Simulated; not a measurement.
# Cr2Ce2S4O2, a composed functional: a self-consistent calculation at fixed positions

Program: an electronic-structure code (development build), plane waves with its own PAW datasets. The cell is a slab in vacuum. It was generated, and needn't be a real material.

## Input

Lengths are in Å, energies in eV and positions fractional. Keys for the starting density, mixing and convergence are left out.

```yaml
crystal:
  lattice:
    - [5.845491, 0.0, 0.0]
    - [0.014203, -7.704804, 0.0]
    - [0.0, 0.0, 13.516293]
  atoms:
    - { symbol: Cr, position: [0.131389, 0.482185, 0.210225] }
    - { symbol: Cr, position: [0.061972, 0.005844, 0.112315] }
    - { symbol: Ce, position: [0.594768, 0.797362, 0.151455] }
    - { symbol: Ce, position: [0.526022, 0.215774, 0.028346] }
    - { symbol: S, position: [0.055281, 0.799396, 0.229524] }
    - { symbol: S, position: [0.171475, 0.182006, 0.215164] }
    - { symbol: O, position: [0.357026, 0.97267, 0.047334] }
    - { symbol: O, position: [0.778149, 0.052415, 0.113018] }
    - { symbol: S, position: [0.289373, 0.554467, 0.05891] }
    - { symbol: S, position: [0.849135, 0.472223, 0.13206] }
kpoints:
  mp_grid: { grid: [3, 3, 1], shift: [0.0, 0.5, 0.0] }
magnetization:
  spin_polarized: false
scf:
  occupations: { method: fermi_dirac }
  lower_state_search: "off"
hamiltonian:
  pseudopotentials: { kind: paw }
  xc:
    exchange: { pbe: { weight: 1.0, kappa: 1.082, mu: 0.152 } }
    correlation: pbe
basis:
  ecutwfc: 420
```

## Result

- Free energy: -24413.7310 eV per cell, -2441.3731 eV per atom (its zero depends on the PAW datasets)
- Energy extrapolated to zero smearing: -24413.3340 eV per cell
- Valence electrons: 88
- k-points at the start of the run: 5
- Spin: not polarised

Electrons near each atom are the smooth valence density's integral over a sphere (radii in Å: Cr 1.40, Ce 1.40, S 1.32, O 0.95). The spheres may overlap, only waves up to 11 Å⁻¹ are summed, and the values aren't ionic charges.

| Atom | Electrons |
|---|---|
| Cr 1 | 13.79 |
| Cr 2 | 14.66 |
| Ce 3 | 9.34 |
| Ce 4 | 9.45 |
| S 5 | 5.36 |
| S 6 | 5.49 |
| O 7 | 5.68 |
| O 8 | 5.79 |
| S 9 | 5.30 |
| S 10 | 5.57 |

Long-wave Fourier components of the smooth valence density, as its integral over the cell times exp(-iG·r), in electrons:

| h k l | d, Å | Re | Im |
|---|---|---|---|
| 0 0 1 | 13.516 | 52.9 | -56.8 |
| 0 1 0 | 7.705 | 9.79 | -1.77 |
| 0 0 2 | 6.758 | -3.86 | -52.4 |
| 0 1 1 | 6.694 | 15.3 | -6.26 |
| 0 1 -1 | 6.694 | 8.92 | -2.24 |
| 1 0 0 | 5.846 | 9.85 | -13.1 |
| 1 0 1 | 5.365 | -12.1 | -20.4 |
| 1 0 -1 | 5.365 | 6.99 | 11.2 |
| 0 1 2 | 5.081 | 14.1 | -18.3 |
| 0 1 -2 | 5.081 | 10.7 | 3.10 |
| 1 1 0 | 4.661 | -3.87 | 5.22 |
| 1 -1 0 | 4.653 | -0.86 | 4.34 |
| 0 0 3 | 4.505 | -19.7 | -15.5 |
| 1 0 2 | 4.421 | -21.6 | -3.19 |

This state isn't known to be the ground state.
